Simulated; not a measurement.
# Cu3Y, PBE0: a self-consistent calculation at fixed positions

Program: an electronic-structure code (development build), plane waves with its own PAW datasets. The cell is a known structure type with other elements put in, then strained and with its atoms displaced. It was generated, and needn't be a real material.

## Input

Lengths are in Å, energies in eV and positions fractional. Keys for the starting density, mixing and convergence are left out.

```yaml
crystal:
  lattice:
    - [3.823254, -0.024005, -0.097907]
    - [-0.024005, 3.918459, -0.009413]
    - [-0.097907, -0.009413, 3.981671]
  atoms:
    - { symbol: Cu, position: [0.91739, 0.50796, 0.458563] }
    - { symbol: Cu, position: [0.455607, 0.011769, 0.494311] }
    - { symbol: Cu, position: [0.505789, 0.508647, 0.035673] }
    - { symbol: "Y", position: [0.982389, 0.003706, 0.981268] }
kpoints:
  mp_grid: { grid: [3, 3, 3], shift: [0, 0, 0] }
magnetization:
  spin_polarized: false
scf:
  occupations: { method: fermi_dirac }
hamiltonian:
  pseudopotentials: { kind: paw }
  xc: pbe0
basis:
  ecutwfc: 420
```

## Result

The hybrid ran on the mesh above. Its free energy and density were then corrected to a 5×5×5 mesh, by adding the change that a PBE run showed between the two meshes.

- Free energy: -23722.7014 eV per cell, -5930.6753 eV per atom (its zero depends on the PAW datasets)
- Valence electrons: 68
- k-points at the start of the run: 14
- Spin: not polarised

Electrons near each atom are the smooth valence density's integral over a sphere (radii in Å: Cu 1.40, Y 1.40). The spheres may overlap, only waves up to 11 Å⁻¹ are summed, and the values aren't ionic charges.

| Atom | Electrons |
|---|---|
| Cu 1 | 18.74 |
| Cu 2 | 18.67 |
| Cu 3 | 18.78 |
| Y 4 | 9.07 |

Long-wave Fourier components of the smooth valence density, as its integral over the cell times exp(-iG·r), in electrons:

| h k l | d, Å | Re | Im |
|---|---|---|---|
| 0 0 1 | 3.978 | -9.24 | -7.58 |
| 0 1 0 | 3.918 | -9.37 | 0.34 |
| 1 0 0 | 3.820 | -10.9 | 4.87 |
| 1 0 -1 | 2.827 | -9.06 | -2.82 |
| 0 1 -1 | 2.799 | -9.76 | -5.84 |
| 0 1 1 | 2.784 | -9.09 | 7.81 |
| 1 -1 0 | 2.752 | -6.27 | -11.5 |
| 1 1 0 | 2.718 | -7.56 | -9.98 |
| 1 0 1 | 2.688 | -5.57 | -0.83 |
| 1 -1 -1 | 2.299 | 39.8 | 10.8 |
| 1 1 -1 | 2.286 | 40.7 | 6.20 |
| 1 -1 1 | 2.230 | 35.2 | 12.1 |
| 1 1 1 | 2.204 | 36.0 | 7.98 |
| 0 0 2 | 1.989 | 34.1 | 2.21 |

This state isn't known to be the ground state.
